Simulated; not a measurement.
# F8Ba2Cu2, PBE: a self-consistent calculation at fixed positions

Program: an electronic-structure code (development build), plane waves with its own PAW datasets. The cell is strained, with displaced atoms. It was generated, and needn't be a real material.

## Input

Lengths are in Å, energies in eV and positions fractional. Keys for the starting density, mixing and convergence are left out.

```yaml
crystal:
  lattice:
    - [4.491543, 0.007142, -0.110646]
    - [2.234625, -7.052403, -0.108644]
    - [0.13722, -0.042368, -5.587482]
  atoms:
    - { symbol: F, position: [0.914359, 0.138379, 0.962484] }
    - { symbol: F, position: [0.062106, 0.847646, 0.47119] }
    - { symbol: F, position: [0.490296, 0.033637, 0.668515] }
    - { symbol: F, position: [0.518916, 0.974899, 0.171388] }
    - { symbol: F, position: [0.290542, 0.415832, 0.758836] }
    - { symbol: F, position: [0.692839, 0.589719, 0.257996] }
    - { symbol: F, position: [0.311229, 0.349712, 0.234681] }
    - { symbol: F, position: [0.663485, 0.66639, 0.732507] }
    - { symbol: Ba, position: [0.140297, 0.722073, 0.99748] }
    - { symbol: Ba, position: [0.854437, 0.269997, 0.504966] }
    - { symbol: Cu, position: [0.422384, 0.177411, 0.977884] }
    - { symbol: Cu, position: [0.587012, 0.826844, 0.476507] }
kpoints:
  mp_grid: { grid: [4, 3, 3], shift: [0.5, 0.5, 0.5] }
magnetization:
  spin_polarized: false
scf:
  occupations: { method: fermi_dirac, width: 0.0261 }
  lower_state_search: "off"
hamiltonian:
  pseudopotentials: { kind: paw }
  xc: pbe
basis:
  ecutwfc: 420
```

## Result

- Free energy: -31625.7876 eV per cell, -2635.4823 eV per atom (its zero depends on the PAW datasets)
- Energy extrapolated to zero smearing: -31625.7815 eV per cell
- Valence electrons: 114
- k-points at the start of the run: 18
- Spin: not polarised

Electrons near each atom are the smooth valence density's integral over a sphere (radii in Å: F 0.96, Ba 1.40, Cu 1.40). The spheres may overlap, only waves up to 11 Å⁻¹ are summed, and the values aren't ionic charges.

| Atom | Electrons |
|---|---|
| F 1 | 6.68 |
| F 2 | 6.67 |
| F 3 | 6.74 |
| F 4 | 6.76 |
| F 5 | 6.69 |
| F 6 | 6.69 |
| F 7 | 6.71 |
| F 8 | 6.74 |
| Ba 9 | 7.32 |
| Ba 10 | 7.33 |
| Cu 11 | 19.10 |
| Cu 12 | 19.15 |

Long-wave Fourier components of the smooth valence density, as the integral over the cell of the density times exp(-iG·r), in electrons:

| h k l | d, Å | Re | Im |
|---|---|---|---|
| 0 1 0 | 7.055 | 16.3 | 0.32 |
| 0 0 1 | 5.582 | -0.21 | 0.46 |
| 0 1 1 | 4.410 | 4.00 | -27.2 |
| 0 1 -1 | 4.345 | -4.74 | -28.2 |
| 1 0 0 | 4.281 | -31.9 | 1.47 |
| 1 1 0 | 4.272 | -29.9 | 3.24 |
| 0 2 0 | 3.528 | -18.0 | -0.51 |
| 1 1 1 | 3.480 | -2.64 | 19.9 |
| 1 0 1 | 3.469 | 2.15 | -17.5 |
| 1 0 -1 | 3.330 | -3.16 | -17.3 |
| 1 1 -1 | 3.311 | 4.57 | 17.7 |
| 1 -1 0 | 3.253 | 5.77 | 2.20 |
| 1 2 0 | 3.241 | 7.93 | 0.58 |
| 0 2 1 | 3.003 | 9.80 | -33.0 |

This state isn't known to be the ground state.
